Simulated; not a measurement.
# CuPdSe2, PBE: a self-consistent calculation at fixed positions

Program: an electronic-structure code (development build), plane waves with its own PAW datasets. The cell is a known structure type with other elements put in, then strained and with its atoms displaced. It was generated, and needn't be a real material.

## Input

Lengths are in Å, energies in eV and positions fractional. Keys for the starting density, mixing and convergence are left out.

```yaml
crystal:
  lattice:
    - [1.787069, 3.095414, 0.030616]
    - [-1.75067, 3.074399, -0.011063]
    - [0.06234, -2.036434, 6.278342]
  atoms:
    - { symbol: Cu, position: [0.120567, 0.169436, 0.438969] }
    - { symbol: Pd, position: [0.005975, 0.004764, 0.988514] }
    - { symbol: Se, position: [0.290061, 0.257498, 0.799562] }
    - { symbol: Se, position: [0.71979, 0.77517, 0.224524] }
kpoints:
  mp_grid: { grid: [6, 6, 3], shift: [0.0, 0.5, 0.0] }
magnetization:
  spin_polarized: false
scf:
  occupations: { method: fermi_dirac }
  lower_state_search: "off"
hamiltonian:
  pseudopotentials: { kind: paw }
  xc: pbe
basis:
  ecutwfc: 420
```

## Result

- Free energy: -24536.1216 eV per cell, -6134.0304 eV per atom (its zero depends on the PAW datasets)
- Energy extrapolated to zero smearing: -24536.0912 eV per cell
- Valence electrons: 69
- k-points at the start of the run: 54
- Spin: not polarised

Electrons near each atom are the smooth valence density's integral over a sphere (radii in Å: Cu 1.40, Pd 1.40, Se 1.40). The spheres may overlap, only waves up to 11 Å⁻¹ are summed, and the values aren't ionic charges.

| Atom | Electrons |
|---|---|
| Cu 1 | 18.68 |
| Pd 2 | 17.75 |
| Se 3 | 15.40 |
| Se 4 | 15.30 |

Long-wave Fourier components of the smooth valence density, as its integral over the cell times exp(-iG·r), in electrons:

| h k l | d, Å | Re | Im |
|---|---|---|---|
| 0 0 1 | 6.284 | 6.35 | -5.96 |
| 0 0 2 | 3.142 | 2.93 | 15.0 |
| 1 0 0 | 3.055 | 17.6 | -10.4 |
| 1 1 -1 | 3.041 | 18.8 | 10.2 |
| 0 1 0 | 3.006 | 19.9 | -13.2 |
| 1 1 0 | 2.937 | -13.1 | -11.9 |
| 0 1 -1 | 2.919 | -10.9 | 13.6 |
| 1 0 -1 | 2.911 | -16.0 | 10.8 |
| 1 0 1 | 2.609 | 15.2 | 3.47 |
| 1 1 -2 | 2.574 | 17.0 | -8.90 |
| 0 1 1 | 2.542 | 18.3 | 5.51 |
| 1 1 1 | 2.395 | 0.64 | 14.3 |
| 0 1 -2 | 2.393 | -3.34 | -14.6 |
| 1 0 -2 | 2.360 | 5.16 | -15.0 |

This state isn't known to be the ground state.
